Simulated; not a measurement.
# Cs2Ag6Se4, r2SCAN: a self-consistent calculation at fixed positions

Program: an electronic-structure code (development build), plane waves with its own PAW datasets. The cell is a slab in vacuum. It was generated, and needn't be a real material.

## Input

Lengths are in Å, energies in eV and positions fractional. Keys for the starting density, mixing and convergence are left out.

```yaml
crystal:
  lattice:
    - [9.068622, 0.0, 0.0]
    - [0.016418, 4.439525, 0.0]
    - [0.0, 0.0, 23.17169237]
  atoms:
    - { symbol: Cs, position: [0.205653, 0.72865, 0.58868939] }
    - { symbol: Cs, position: [0.136447, 0.741597, 0.40191024] }
    - { symbol: Ag, position: [0.597152, 0.261031, 0.55548043] }
    - { symbol: Ag, position: [0.747154, 0.248445, 0.43566836] }
    - { symbol: Se, position: [0.963844, 0.264082, 0.51319567] }
    - { symbol: Se, position: [0.384087, 0.235732, 0.4793291] }
    - { symbol: Ag, position: [0.819075, 0.734665, 0.53733883] }
    - { symbol: Ag, position: [0.530674, 0.782739, 0.45837708] }
    - { symbol: Se, position: [0.606702, 0.742773, 0.6331731] }
    - { symbol: Se, position: [0.716477, 0.75341, 0.3668269] }
    - { symbol: Ag, position: [0.861236, 0.215491, 0.62173375] }
    - { symbol: Ag, position: [0.484348, 0.234832, 0.37070103] }
kpoints:
  mp_grid: { grid: [2, 4, 1], shift: [0.0, 0.5, 0.0] }
magnetization:
  spin_polarized: false
scf:
  occupations: { method: fermi_dirac }
  lower_state_search: "off"
hamiltonian:
  pseudopotentials: { kind: paw }
  xc: r2scan
efield:
  axis: 3
  dipole_correction: true
basis:
  ecutwfc: 500
```

## Result

- Free energy: -78911.1193 eV per cell, -6575.9266 eV per atom (its zero depends on the PAW datasets)
- Energy extrapolated to zero smearing: -78911.1164 eV per cell
- Valence electrons: 196
- k-points at the start of the run: 4
- Spin: not polarised

Electrons near each atom are the smooth valence density's integral over a sphere (radii in Å: Cs 1.40, Ag 1.40, Se 1.40). The spheres may overlap, only waves up to 11 Å⁻¹ are summed, and the values aren't ionic charges.

| Atom | Electrons |
|---|---|
| Cs 1 | 6.69 |
| Cs 2 | 6.68 |
| Ag 3 | 17.99 |
| Ag 4 | 18.02 |
| Se 5 | 15.09 |
| Se 6 | 15.13 |
| Ag 7 | 18.05 |
| Ag 8 | 18.11 |
| Se 9 | 14.83 |
| Se 10 | 14.92 |
| Ag 11 | 17.91 |
| Ag 12 | 17.92 |

Long-wave Fourier components of the smooth valence density, as the integral over the cell of the density times exp(-iG·r), in electrons:

| h k l | d, Å | Re | Im |
|---|---|---|---|
| 0 0 1 | 23.172 | -166 | -3.26 |
| 0 0 2 | 11.586 | 92.6 | 4.16 |
| 1 0 0 | 9.069 | -36.4 | 65.1 |
| 1 0 1 | 8.445 | 21.5 | -36.2 |
| 1 0 -1 | 8.445 | 35.7 | -69.5 |
| 0 0 3 | 7.724 | -17.5 | -2.29 |
| 1 0 2 | 7.141 | 0.64 | -1.88 |
| 1 0 -2 | 7.141 | -21.6 | 49.3 |
| 1 0 3 | 5.880 | -17.2 | 29.2 |
| 1 0 -3 | 5.880 | 4.65 | -18.8 |
| 0 0 4 | 5.793 | -23.8 | -0.57 |
| 1 0 4 | 4.882 | 20.6 | -35.1 |
| 1 0 -4 | 4.882 | 4.73 | -3.88 |
| 0 0 5 | 4.634 | 22.3 | 2.13 |

This state isn't known to be the ground state.
